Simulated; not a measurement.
# Au2Fe2O4, r2SCAN with spin-orbit coupling: a self-consistent calculation at fixed positions

Program: an electronic-structure code (development build), plane waves with its own PAW datasets. The cell is a known structure type with other elements put in, then strained and with its atoms displaced. It was generated, and needn't be a real material.

## Input

Lengths are in Å, energies in eV and positions fractional. Keys for the starting density, mixing and convergence are left out.

```yaml
crystal:
  lattice:
    - [1.488505, 2.553774, 0.007219]
    - [-1.577745, 2.605297, -0.012037]
    - [0.073408, -0.010605, 12.141064]
  atoms:
    - { symbol: Au, position: [0.337318, 0.324243, 0.252608] }
    - { symbol: Au, position: [0.661912, 0.671187, 0.746919] }
    - { symbol: Fe, position: [0.013212, 0.005274, 0.002302], spin: 4, spin_axis: [0.00605, -0.00087, 0.99998] }
    - { symbol: Fe, position: [0.00213, 0.996799, 0.501294], spin: -4, spin_axis: [0.00605, -0.00087, 0.99998] }
    - { symbol: O, position: [0.34436, 0.329362, 0.080403] }
    - { symbol: O, position: [0.67484, 0.657039, 0.58091] }
    - { symbol: O, position: [0.334188, 0.342017, 0.422695] }
    - { symbol: O, position: [0.671522, 0.670217, 0.919717] }
kpoints:
  mp_grid: { grid: [7, 7, 2], shift: [0.0, 0.5, 0.0] }
magnetization:
  noncollinear: true
  spin_orbit: true
scf:
  occupations: { method: fermi_dirac }
hamiltonian:
  pseudopotentials: { kind: paw_fr }
  xc: r2scan
basis:
  ecutwfc: 500
```

## Result

- Free energy: -37518.2162 eV per cell, -4689.7770 eV per atom (its zero depends on the PAW datasets)
- Energy extrapolated to zero smearing: -37518.1943 eV per cell
- Valence electrons: 94
- k-points at the start of the run: 98
- Spin: spinor wavefunctions
- Total spin moment of the cell: about (0.0, 0.0, 0.0) μB

Electrons near each atom are the smooth valence density's integral over a sphere (radii in Å: Au 1.40, Fe 1.40, O 0.95). The spheres may overlap, only waves up to 11 Å⁻¹ are summed, and the values aren't ionic charges. The spin moments are the program's own, under a smooth weight round each atom that overlaps its neighbours', so an atom can show some of a neighbour's spin and they needn't add up to the total.

| Atom | Electrons | Spin moment (x, y, z), μB |
|---|---|---|
| Au 1 | 17.88 | 0.00, 0.00, 0.00 |
| Au 2 | 17.91 | 0.00, 0.00, -0.01 |
| Fe 3 | 15.98 | 0.02, 0.00, 4.00 |
| Fe 4 | 16.01 | -0.02, 0.00, -3.98 |
| O 5 | 5.79 | 0.00, 0.00, 0.74 |
| O 6 | 5.81 | 0.00, 0.00, -0.71 |
| O 7 | 5.79 | 0.00, 0.00, -0.73 |
| O 8 | 5.76 | 0.00, 0.00, 0.70 |

Long-wave Fourier components of the smooth valence density, as its integral over the cell times exp(-iG·r), in electrons:

| h k l | d, Å | Re | Im |
|---|---|---|---|
| 0 0 1 | 12.140 | -0.70 | 0.02 |
| 0 0 2 | 6.070 | 7.39 | -0.88 |
| 0 0 3 | 4.047 | 1.29 | -0.20 |
| 0 0 4 | 3.035 | 38.8 | -0.70 |
| 0 1 0 | 2.675 | 2.77 | -0.30 |
| 0 1 -1 | 2.619 | 25.4 | -0.16 |
| 0 1 1 | 2.606 | -23.9 | -0.91 |
| 1 0 0 | 2.596 | 1.91 | -0.70 |
| 1 1 0 | 2.578 | 2.30 | -0.99 |
| 1 0 1 | 2.544 | -23.4 | -0.49 |
| 1 0 -1 | 2.534 | 23.1 | -0.73 |
| 1 1 -1 | 2.523 | -23.4 | -1.10 |
| 1 1 1 | 2.521 | 23.1 | -1.21 |
| 0 1 -2 | 2.458 | 24.0 | 0.22 |

This state isn't known to be the ground state.
